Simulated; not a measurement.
# Ca2Te2, r2SCAN: a self-consistent calculation at fixed positions

Program: an electronic-structure code (development build), plane waves with its own PAW datasets. The cell is strained, with displaced atoms. It was generated, and needn't be a real material. It carries a charge of -1 e.

## Input

Lengths are in Å, energies in eV and positions fractional. Keys for the starting density, mixing and convergence are left out.

```yaml
crystal:
  lattice:
    - [-3.202698, 0.017626, 3.218425]
    - [3.201042, 0.01071, 3.216769]
    - [-0.006916, 6.540244, 0.028336]
  atoms:
    - { symbol: Ca, position: [0.97485, 0.01258, 0.008662], spin: 0.25 }
    - { symbol: Ca, position: [0.491928, 0.497886, 0.502184], spin: 0.25 }
    - { symbol: Te, position: [0.030793, 0.981548, 0.482051], spin: 0.25 }
    - { symbol: Te, position: [0.532321, 0.482132, 0.990251], spin: 0.25 }
kpoints:
  mp_grid: { grid: [4, 4, 3], shift: [0.5, 0.0, 0.0] }
magnetization:
  spin_polarized: true
scf:
  occupations: { method: fermi_dirac, width: 0.0614 }
hamiltonian:
  pseudopotentials: { kind: paw }
  xc: r2scan
basis:
  ecutwfc: 500
total_charge: -1.0
```

## Result

- Free energy: -17631.3270 eV per cell, -4407.8318 eV per atom (its zero depends on the PAW datasets)
- Energy extrapolated to zero smearing: -17631.3108 eV per cell
- Valence electrons: 53
- k-points at the start of the run: 24
- Spin: collinear, with every site's spin moment under 0.01 μB

Electrons near each atom are the smooth valence density's integral over a sphere (radii in Å: Ca 1.40, Te 1.40). The spheres may overlap, only waves up to 11 Å⁻¹ are summed, and the values aren't ionic charges.

| Atom | Electrons |
|---|---|
| Ca 1 | 8.50 |
| Ca 2 | 8.48 |
| Te 3 | 14.31 |
| Te 4 | 14.32 |

Long-wave Fourier components of the smooth valence density, as the integral over the cell of the density times exp(-iG·r), in electrons:

| h k l | d, Å | Re | Im |
|---|---|---|---|
| 0 0 1 | 6.540 | 0.05 | -1.08 |
| 1 0 0 | 4.540 | -0.06 | 0.91 |
| 0 1 0 | 4.538 | -0.03 | -0.64 |
| 1 0 1 | 3.743 | -9.22 | 3.44 |
| 0 1 1 | 3.736 | -8.87 | -5.40 |
| 0 1 -1 | 3.720 | -9.24 | -0.59 |
| 1 0 -1 | 3.716 | -8.51 | 8.15 |
| 0 0 2 | 3.270 | 31.8 | 2.66 |
| 1 1 0 | 3.217 | 31.7 | -0.82 |
| 1 -1 0 | 3.202 | 30.5 | -4.48 |
| 1 1 1 | 2.897 | 0.02 | -0.74 |
| 1 -1 1 | 2.878 | -0.21 | 0.34 |
| 1 1 -1 | 2.877 | 0.04 | 0.65 |
| 1 -1 -1 | 2.873 | -0.06 | 1.66 |

This state isn't known to be the ground state.
